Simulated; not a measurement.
# Rb4Mn2Na2O8, r2SCAN: a self-consistent calculation at fixed positions

Program: an electronic-structure code (development build), plane waves with its own PAW datasets. The cell matches entry 2206577 of the Crystallography Open Database, at 1.007 times its volume per atom.

## Input

Lengths are in Å, energies in eV and positions fractional. Keys for the starting density, mixing and convergence are left out.

```yaml
crystal:
  lattice:
    - [5.9216153, 0.0, 0.0]
    - [0.0, 5.99608905, 0.0]
    - [-0.30869018, 0.0, 7.96290769]
  atoms:
    - { symbol: Rb, position: [0.29985, 0.25, 0.50484] }
    - { symbol: Rb, position: [0.70015, 0.75, 0.49516] }
    - { symbol: Rb, position: [0.85438, 0.25, 0.82005] }
    - { symbol: Rb, position: [0.14562, 0.75, 0.17995] }
    - { symbol: Mn, position: [0.78706, 0.25, 0.25549] }
    - { symbol: Mn, position: [0.21294, 0.75, 0.74451] }
    - { symbol: Na, position: [0.3668, 0.25, 0.0259] }
    - { symbol: Na, position: [0.6332, 0.75, 0.9741] }
    - { symbol: O, position: [0.7983, 0.25, 0.4681] }
    - { symbol: O, position: [0.2017, 0.75, 0.5319] }
    - { symbol: O, position: [0.0524, 0.25, 0.1793] }
    - { symbol: O, position: [0.9476, 0.75, 0.8207] }
    - { symbol: O, position: [0.6402, 0.0223, 0.1813] }
    - { symbol: O, position: [0.3598, 0.5223, 0.8187] }
    - { symbol: O, position: [0.3598, 0.9777, 0.8187] }
    - { symbol: O, position: [0.6402, 0.4777, 0.1813] }
kpoints:
  mp_grid: { grid: [3, 3, 3], shift: [0.5, 0.0, 0.0] }
magnetization:
  spin_polarized: false
scf:
  occupations: { method: gaussian, width: 0.0339 }
  lower_state_search: "off"
hamiltonian:
  pseudopotentials: { kind: paw }
  xc: r2scan
basis:
  ecutwfc: 500
```

## Result

- Free energy: -28452.9015 eV per cell, -1778.3063 eV per atom (its zero depends on the PAW datasets)
- Energy extrapolated to zero smearing: -28452.8922 eV per cell
- Valence electrons: 132
- k-points at the start of the run: 10
- Spin: not polarised

Electrons near each atom are the smooth valence density's integral over a sphere (radii in Å: Rb 1.40, Mn 1.40, Na 1.40, O 0.95). The spheres may overlap, only waves up to 11 Å⁻¹ are summed, and the values aren't ionic charges.

| Atom | Electrons |
|---|---|
| Rb 1 | 7.48 |
| Rb 2 | 7.48 |
| Rb 3 | 7.47 |
| Rb 4 | 7.47 |
| Mn 5 | 17.13 |
| Mn 6 | 17.13 |
| Na 7 | 8.44 |
| Na 8 | 8.44 |
| O 9 | 5.68 |
| O 10 | 5.68 |
| O 11 | 5.69 |
| O 12 | 5.69 |
| O 13 | 5.68 |
| O 14 | 5.68 |
| O 15 | 5.68 |
| O 16 | 5.68 |

Long-wave Fourier components of the smooth valence density, as its integral over the cell times exp(-iG·r), in electrons:

| h k l | d, Å | Re | Im |
|---|---|---|---|
| 0 0 1 | 7.963 | 10.1 | 0.00 |
| 1 0 0 | 5.917 | -0.79 | 0.00 |
| 1 0 -1 | 4.840 | -36.0 | 0.00 |
| 0 1 1 | 4.790 | -30.6 | 0.00 |
| 0 1 -1 | 4.790 | 30.6 | 0.00 |
| 1 0 1 | 4.664 | 20.1 | 0.00 |
| 1 1 0 | 4.212 | 19.2 | 0.00 |
| 1 -1 0 | 4.212 | -19.2 | 0.00 |
| 0 0 2 | 3.982 | -15.8 | 0.00 |
| 1 1 -1 | 3.766 | -2.07 | 0.00 |
| 1 -1 -1 | 3.766 | 2.07 | 0.00 |
| 1 1 1 | 3.681 | -13.5 | 0.00 |
| 1 -1 1 | 3.681 | 13.5 | 0.00 |
| 1 0 -2 | 3.364 | -9.73 | 0.00 |

This state isn't known to be the ground state.
